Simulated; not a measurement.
# TiI, a composed functional: a self-consistent calculation at fixed positions

Program: an electronic-structure code (development build), plane waves with its own PAW datasets. The cell is a known structure type with other elements put in, at an estimated volume. It was generated, and needn't be a real material.

## Input

Lengths are in Å, energies in eV and positions fractional. Keys for the starting density, mixing and convergence are left out.

```yaml
crystal:
  lattice:
    - [0.0, 3.040811, 3.040811]
    - [3.040811, 0.0, 3.040811]
    - [3.040811, 3.040811, 0.0]
  atoms:
    - { symbol: Ti, position: [0.0, 0.0, 0.0], spin: 1.0 }
    - { symbol: I, position: [0.25, 0.25, 0.25], spin: 0.0 }
kpoints:
  mp_grid: { grid: [3, 3, 3], shift: [0, 0, 0] }
magnetization:
  spin_polarized: true
scf:
  occupations: { method: fermi_dirac }
hamiltonian:
  pseudopotentials: { kind: paw }
  xc: { preset: r2scan0, exx: 0.225 }
basis:
  ecutwfc: 500
```

## Result

The hybrid ran on the mesh above. Its free energy and density were then corrected to a 5×5×5 mesh, by adding the change that an r2SCAN run showed between the two meshes.

- Free energy: -10031.1112 eV per cell, -5015.5556 eV per atom (its zero depends on the PAW datasets)
- Valence electrons: 29
- k-points at the start of the run: 4
- Spin: collinear
- Total spin moment of the cell: about 2.3 μB

Electrons near each atom are the smooth valence density's integral over a sphere (radii in Å: Ti 1.40, I 1.40). The spheres may overlap, only waves up to 11 Å⁻¹ are summed, and the values aren't ionic charges. The spin moments are the program's own, from other spheres that don't overlap.

| Atom | Electrons | Spin moment, μB |
|---|---|---|
| Ti 1 | 11.00 | 1.51 |
| I 2 | 15.36 | -0.01 |

Long-wave Fourier components of the smooth valence density, as its integral over the cell times exp(-iG·r), in electrons:

| h k l | d, Å | Re | Im |
|---|---|---|---|
| 0 0 1 | 3.511 | 8.22 | -11.4 |
| 0 1 0 | 3.511 | 8.22 | -11.4 |
| 1 0 0 | 3.511 | 8.22 | -11.4 |
| 1 1 1 | 3.511 | 8.22 | 11.4 |
| 0 1 1 | 3.041 | -2.80 | 0.00 |
| 1 0 1 | 3.041 | -2.80 | 0.00 |
| 1 1 0 | 3.041 | -2.80 | 0.00 |
| 0 1 -1 | 2.150 | 12.5 | 0.00 |
| 1 0 -1 | 2.150 | 12.5 | 0.00 |
| 1 1 2 | 2.150 | 12.5 | 0.00 |
| 1 2 1 | 2.150 | 12.5 | 0.00 |
| 1 -1 0 | 2.150 | 12.5 | 0.00 |
| 2 1 1 | 2.150 | 12.5 | 0.00 |
| 0 1 2 | 1.834 | 4.37 | 5.68 |

This state isn't known to be the ground state.
